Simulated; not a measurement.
# Dy2O2I2, r2SCAN: a self-consistent calculation at fixed positions

Program: an electronic-structure code (development build), plane waves with its own PAW datasets. The cell is a known structure type with other elements put in, at an estimated volume. It was generated, and needn't be a real material.

## Input

Lengths are in Å, energies in eV and positions fractional. Keys for the starting density, mixing and convergence are left out.

```yaml
crystal:
  lattice:
    - [4.08712693, 0.0, 0.0]
    - [0.0, 4.08712693, 0.0]
    - [0.0, 0.0, 9.00075414]
  atoms:
    - { symbol: Dy, position: [0.0, 0.5, 0.135] }
    - { symbol: Dy, position: [0.5, 0.0, 0.865] }
    - { symbol: O, position: [0.0, 0.0, 0.0] }
    - { symbol: O, position: [0.5, 0.5, 0.0] }
    - { symbol: I, position: [0.0, 0.5, 0.66] }
    - { symbol: I, position: [0.5, 0.0, 0.34] }
kpoints:
  mp_grid: { grid: [5, 5, 2], shift: [0.5, 0.5, 0.5] }
magnetization:
  spin_polarized: false
scf:
  occupations: { method: fermi_dirac, width: 0.0581 }
  lower_state_search: standard
hamiltonian:
  pseudopotentials: { kind: paw }
  xc: r2scan
basis:
  ecutwfc: 500
```

## Result

- Free energy: -37430.8659 eV per cell, -6238.4776 eV per atom (its zero depends on the PAW datasets)
- Energy extrapolated to zero smearing: -37430.7306 eV per cell
- Valence electrons: 86
- k-points at the start of the run: 25 (the crystal's symmetry wasn't imposed)
- Spin: not polarised

Electrons near each atom are the smooth valence density's integral over a sphere (radii in Å: Dy 1.40, O 0.95, I 1.40). The spheres may overlap, only waves up to 11 Å⁻¹ are summed, and the values aren't ionic charges.

| Atom | Electrons |
|---|---|
| Dy 1 | 17.67 |
| Dy 2 | 17.67 |
| O 3 | 5.66 |
| O 4 | 5.66 |
| I 5 | 15.12 |
| I 6 | 15.12 |

Long-wave Fourier components of the smooth valence density, as its integral over the cell times exp(-iG·r), in electrons:

| h k l | d, Å | Re | Im |
|---|---|---|---|
| 0 0 1 | 9.001 | 19.3 | 0.00 |
| 0 0 2 | 4.500 | -4.21 | 0.00 |
| 0 1 0 | 4.087 | 0.00 | 0.02 |
| 1 0 0 | 4.087 | 0.00 | -0.02 |
| 0 1 1 | 3.721 | 0.00 | 1.23 |
| 0 1 -1 | 3.721 | 0.00 | -1.20 |
| 1 0 1 | 3.721 | 0.00 | -1.23 |
| 1 0 -1 | 3.721 | 0.00 | 1.20 |
| 0 1 2 | 3.026 | 0.00 | 43.5 |
| 0 1 -2 | 3.026 | 0.00 | -43.5 |
| 1 0 2 | 3.026 | 0.00 | -43.5 |
| 1 0 -2 | 3.026 | 0.00 | 43.5 |
| 0 0 3 | 3.000 | 8.35 | 0.00 |
| 1 1 0 | 2.890 | -35.0 | 0.00 |

This state isn't known to be the ground state.
